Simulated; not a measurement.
# N2Br2Pt8, a composed functional: a self-consistent calculation at fixed positions

Program: an electronic-structure code (development build), plane waves with its own PAW datasets. The cell is disordered. It was generated, and needn't be a real material.

## Input

Lengths are in Å, energies in eV and positions fractional. Keys for the starting density, mixing and convergence are left out.

```yaml
crystal:
  lattice:
    - [5.826136, 1.450205, -0.352205]
    - [-0.838559, 6.502217, 1.33658]
    - [0.183963, -0.253269, 6.186774]
  atoms:
    - { symbol: "N", position: [0.770151, 0.993464, 0.270077] }
    - { symbol: "N", position: [0.752695, 0.76713, 0.778037] }
    - { symbol: Br, position: [0.022411, 0.185238, 0.058625] }
    - { symbol: Br, position: [0.816679, 0.558565, 0.173558] }
    - { symbol: Pt, position: [0.563253, 0.295008, 0.003265] }
    - { symbol: Pt, position: [0.275876, 0.358522, 0.35132] }
    - { symbol: Pt, position: [0.490771, 0.881908, 0.025666] }
    - { symbol: Pt, position: [0.149382, 0.036385, 0.679472] }
    - { symbol: Pt, position: [0.133751, 0.793372, 0.294056] }
    - { symbol: Pt, position: [0.937077, 0.490953, 0.623896] }
    - { symbol: Pt, position: [0.675597, 0.153304, 0.59223] }
    - { symbol: Pt, position: [0.388111, 0.637323, 0.693159] }
kpoints:
  mp_grid: { grid: [3, 3, 3], shift: [0.0, 0.0, 0.5] }
magnetization:
  spin_polarized: false
scf:
  occupations: { method: fermi_dirac, width: 0.0577 }
  lower_state_search: "off"
hamiltonian:
  pseudopotentials: { kind: paw }
  xc: { exchange: r2scan, correlation: pbe }
basis:
  ecutwfc: 500
```

## Result

- Free energy: -106615.7866 eV per cell, -8884.6489 eV per atom (its zero depends on the PAW datasets)
- Energy extrapolated to zero smearing: -106615.7122 eV per cell
- Valence electrons: 168
- k-points at the start of the run: 14
- Spin: not polarised

Electrons near each atom are the smooth valence density's integral over a sphere (radii in Å: N 1.02, Br 1.40, Pt 1.40). The spheres may overlap, only waves up to 11 Å⁻¹ are summed, and the values aren't ionic charges.

| Atom | Electrons |
|---|---|
| N 1 | 4.33 |
| N 2 | 4.30 |
| Br 3 | 6.01 |
| Br 4 | 6.04 |
| Pt 5 | 16.68 |
| Pt 6 | 16.67 |
| Pt 7 | 16.63 |
| Pt 8 | 16.61 |
| Pt 9 | 16.66 |
| Pt 10 | 16.61 |
| Pt 11 | 16.55 |
| Pt 12 | 16.59 |

Long-wave Fourier components of the smooth valence density, as its integral over the cell times exp(-iG·r), in electrons:

| h k l | d, Å | Re | Im |
|---|---|---|---|
| 0 1 0 | 6.570 | 1.84 | -5.54 |
| 0 0 1 | 6.109 | -11.2 | 11.1 |
| 1 0 0 | 5.974 | -9.20 | -11.6 |
| 0 1 1 | 4.883 | 12.3 | 4.06 |
| 1 1 0 | 4.681 | 10.2 | 5.71 |
| 1 0 -1 | 4.397 | -17.1 | 16.0 |
| 1 -1 0 | 4.198 | -17.0 | -3.92 |
| 1 0 1 | 4.156 | -35.5 | 5.60 |
| 0 1 -1 | 4.153 | 8.73 | 4.40 |
| 1 1 1 | 3.849 | 18.6 | -4.37 |
| 1 -1 -1 | 3.716 | 6.80 | 0.61 |
| 1 1 -1 | 3.595 | -24.4 | -17.1 |
| 0 2 0 | 3.285 | -4.82 | 5.66 |
| 1 -1 1 | 3.251 | -3.74 | -8.03 |

This state isn't known to be the ground state.
